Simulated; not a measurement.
# W2Al2B2, r2SCAN: a self-consistent calculation at fixed positions

Program: an electronic-structure code (development build), plane waves with its own PAW datasets. The cell is disordered. It was generated, and needn't be a real material.

## Input

Lengths are in Å, energies in eV and positions fractional. Keys for the starting density, mixing and convergence are left out.

```yaml
crystal:
  lattice:
    - [3.82199, -0.775982, 0.265828]
    - [-0.274609, 4.535873, -0.174831]
    - [0.652215, 0.334544, 4.129834]
  atoms:
    - { symbol: W, position: [0.9657, 0.360675, 0.91415] }
    - { symbol: W, position: [0.654252, 0.756287, 0.674226] }
    - { symbol: Al, position: [0.20883, 0.679729, 0.323948] }
    - { symbol: Al, position: [0.483516, 0.177187, 0.420487] }
    - { symbol: B, position: [0.995677, 0.208541, 0.413241] }
    - { symbol: B, position: [0.366178, 0.045653, 0.99327] }
kpoints:
  mp_grid: { grid: [5, 4, 5], shift: [0.5, 0.0, 0.0] }
magnetization:
  spin_polarized: false
scf:
  occupations: { method: fermi_dirac }
  lower_state_search: "off"
hamiltonian:
  pseudopotentials: { kind: paw }
  xc: r2scan
basis:
  ecutwfc: 500
```

## Result

- Free energy: -22182.5213 eV per cell, -3697.0869 eV per atom (its zero depends on the PAW datasets)
- Energy extrapolated to zero smearing: -22182.4663 eV per cell
- Valence electrons: 40
- k-points at the start of the run: 51
- Spin: not polarised

Electrons near each atom are the smooth valence density's integral over a sphere (radii in Å: W 1.40, Al 1.40, B 1.15). The spheres may overlap, only waves up to 11 Å⁻¹ are summed, and the values aren't ionic charges.

| Atom | Electrons |
|---|---|
| W 1 | 12.86 |
| W 2 | 12.86 |
| Al 3 | 3.28 |
| Al 4 | 3.45 |
| B 5 | 3.45 |
| B 6 | 3.06 |

Long-wave Fourier components of the smooth valence density, as its integral over the cell times exp(-iG·r), in electrons:

| h k l | d, Å | Re | Im |
|---|---|---|---|
| 0 1 0 | 4.374 | -3.49 | -0.25 |
| 0 0 1 | 4.090 | 2.37 | 10.9 |
| 1 0 0 | 3.683 | 3.52 | 6.90 |
| 1 -1 0 | 3.293 | -1.38 | 9.57 |
| 0 1 1 | 3.131 | -7.82 | -9.93 |
| 1 0 1 | 3.095 | -0.32 | -2.95 |
| 0 1 -1 | 2.862 | 0.88 | -4.79 |
| 1 -1 1 | 2.743 | -12.4 | 1.93 |
| 1 1 0 | 2.502 | -8.15 | -9.52 |
| 1 0 -1 | 2.480 | 9.71 | -1.29 |
| 1 -1 -1 | 2.418 | -2.04 | -1.98 |
| 1 1 1 | 2.354 | 3.58 | -7.85 |
| 0 2 0 | 2.187 | -5.46 | 4.25 |
| 1 -2 0 | 2.155 | 2.10 | -8.32 |

This state isn't known to be the ground state.
